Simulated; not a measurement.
# NiCr2S4, r2SCAN: a self-consistent calculation at fixed positions

Program: an electronic-structure code (development build), plane waves with its own PAW datasets. The cell matches entry 1008079 of the Crystallography Open Database, at 1.020 times its volume per atom.

## Input

Lengths are in Å, energies in eV and positions fractional. Keys for the starting density, mixing and convergence are left out.

```yaml
crystal:
  lattice:
    - [-3.09243171, 1.72133389, 5.60597178]
    - [2.88693866, -1.72133389, 5.60597178]
    - [3.09243171, 1.72133389, -5.60597178]
  atoms:
    - { symbol: Ni, position: [0.5, 0.5, 0.0] }
    - { symbol: Cr, position: [0.242, 0.2513, 0.0093] }
    - { symbol: Cr, position: [0.758, 0.7487, 0.9907] }
    - { symbol: S, position: [0.87, 0.218, 0.348] }
    - { symbol: S, position: [0.13, 0.782, 0.652] }
    - { symbol: S, position: [0.381, 0.704, 0.323] }
    - { symbol: S, position: [0.619, 0.296, 0.677] }
kpoints:
  mp_grid: { grid: [6, 4, 6], shift: [0.0, 0.0, 0.5] }
magnetization:
  spin_polarized: true
scf:
  occupations: { method: fermi_dirac }
hamiltonian:
  pseudopotentials: { kind: paw }
  xc: r2scan
basis:
  ecutwfc: 500
```

## Result

- Free energy: -16240.0058 eV per cell, -2320.0008 eV per atom (its zero depends on the PAW datasets)
- Energy extrapolated to zero smearing: -16239.9961 eV per cell
- Valence electrons: 70
- k-points at the start of the run: 72
- Spin: collinear
- Total spin moment of the cell: about 4.0 μB

Electrons near each atom are the smooth valence density's integral over a sphere (radii in Å: Ni 1.38, Cr 1.40, S 1.32). The spheres may overlap, only waves up to 11 Å⁻¹ are summed, and the values aren't ionic charges. The spin moments are the program's own, from other spheres that don't overlap.

| Atom | Electrons | Spin moment, μB |
|---|---|---|
| Ni 1 | 17.55 | -1.31 |
| Cr 2 | 13.31 | 2.72 |
| Cr 3 | 13.31 | 2.72 |
| S 4 | 5.49 | -0.14 |
| S 5 | 5.49 | -0.14 |
| S 6 | 5.44 | -0.15 |
| S 7 | 5.44 | -0.15 |

Long-wave Fourier components of the smooth valence density, as its integral over the cell times exp(-iG·r), in electrons:

| h k l | d, Å | Re | Im |
|---|---|---|---|
| 1 1 -1 | 5.606 | -7.75 | 0.00 |
| 1 0 -1 | 5.316 | -14.0 | 0.00 |
| 0 1 0 | 5.236 | -17.1 | 0.00 |
| 0 1 -1 | 3.291 | -13.3 | 0.00 |
| 1 0 0 | 3.291 | -13.3 | 0.00 |
| 2 1 -2 | 3.196 | -15.9 | 0.00 |
| 1 2 -1 | 3.143 | -15.5 | 0.00 |
| 1 -1 -1 | 2.989 | 27.0 | 0.00 |
| 1 -1 0 | 2.983 | 26.7 | 0.00 |
| 0 0 1 | 2.983 | 26.7 | 0.00 |
| 2 2 -2 | 2.803 | 21.4 | 0.00 |
| 2 0 -2 | 2.658 | 3.07 | 0.00 |
| 1 1 -2 | 2.644 | -11.1 | 0.00 |
| 2 0 -1 | 2.644 | -11.1 | 0.00 |

This state isn't known to be the ground state.
